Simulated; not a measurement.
# F6NdMnCs2, PBEsol: a self-consistent calculation at fixed positions

Program: an electronic-structure code (development build), plane waves with its own PAW datasets. The cell is a crystal's, with a point defect. It was generated, and needn't be a real material.

## Input

Lengths are in Å, energies in eV and positions fractional. Keys for the starting density, mixing and convergence are left out.

```yaml
crystal:
  lattice:
    - [0.077759, 4.429096, 4.300095]
    - [4.196436, 0.056357, 4.321497]
    - [4.279563, 4.533625, -0.02677]
  atoms:
    - { symbol: F, position: [0.775333, 0.206923, 0.229348] }
    - { symbol: F, position: [0.214099, 0.754389, 0.246815] }
    - { symbol: F, position: [0.192914, 0.814586, 0.764333] }
    - { symbol: F, position: [0.799464, 0.216545, 0.758796] }
    - { symbol: F, position: [0.199932, 0.225833, 0.77246] }
    - { symbol: F, position: [0.814617, 0.766131, 0.209699] }
    - { symbol: Nd, position: [0.497888, 0.496099, 0.496911] }
    - { symbol: Mn, position: [0.963756, 0.991779, 0.01791] }
    - { symbol: Cs, position: [0.267383, 0.263214, 0.19093] }
    - { symbol: Cs, position: [0.761597, 0.727429, 0.724768] }
kpoints:
  mp_grid: { grid: [4, 4, 4], shift: [0.0, 0.0, 0.0] }
magnetization:
  spin_polarized: false
scf:
  occupations: { method: fermi_dirac }
  lower_state_search: "off"
hamiltonian:
  pseudopotentials: { kind: paw }
  xc: pbesol
basis:
  ecutwfc: 420
```

## Result

- Free energy: -27084.1814 eV per cell, -2708.4181 eV per atom (its zero depends on the PAW datasets)
- Energy extrapolated to zero smearing: -27083.7671 eV per cell
- Valence electrons: 89
- k-points at the start of the run: 36
- Spin: not polarised

Electrons near each atom are the smooth valence density's integral over a sphere (radii in Å: F 0.96, Nd 1.40, Mn 1.40, Cs 1.40). The spheres may overlap, only waves up to 11 Å⁻¹ are summed, and the values aren't ionic charges.

| Atom | Electrons |
|---|---|
| F 1 | 6.77 |
| F 2 | 6.69 |
| F 3 | 6.74 |
| F 4 | 6.72 |
| F 5 | 6.70 |
| F 6 | 6.86 |
| Nd 7 | 11.65 |
| Mn 8 | 16.62 |
| Cs 9 | 6.73 |
| Cs 10 | 6.73 |

Long-wave Fourier components of the smooth valence density, as its integral over the cell times exp(-iG·r), in electrons:

| h k l | d, Å | Re | Im |
|---|---|---|---|
| 0 0 1 | 5.072 | 8.20 | -1.09 |
| 1 1 1 | 5.032 | 11.3 | 1.93 |
| 0 1 0 | 4.943 | 8.80 | 0.24 |
| 1 0 0 | 4.912 | 13.4 | 2.69 |
| 1 0 1 | 4.451 | 24.4 | 2.27 |
| 1 1 0 | 4.324 | 24.9 | 5.58 |
| 0 1 1 | 4.197 | 25.4 | -0.77 |
| 0 1 -1 | 3.118 | 12.9 | -1.53 |
| 1 1 2 | 3.112 | 12.8 | 4.09 |
| 2 1 1 | 3.084 | 14.9 | 7.11 |
| 1 0 -1 | 3.013 | 13.3 | 1.22 |
| 1 2 1 | 3.010 | 14.1 | 5.04 |
| 1 -1 0 | 2.998 | 14.4 | 0.13 |
| 1 0 2 | 2.699 | -0.37 | -0.41 |

This state isn't known to be the ground state.
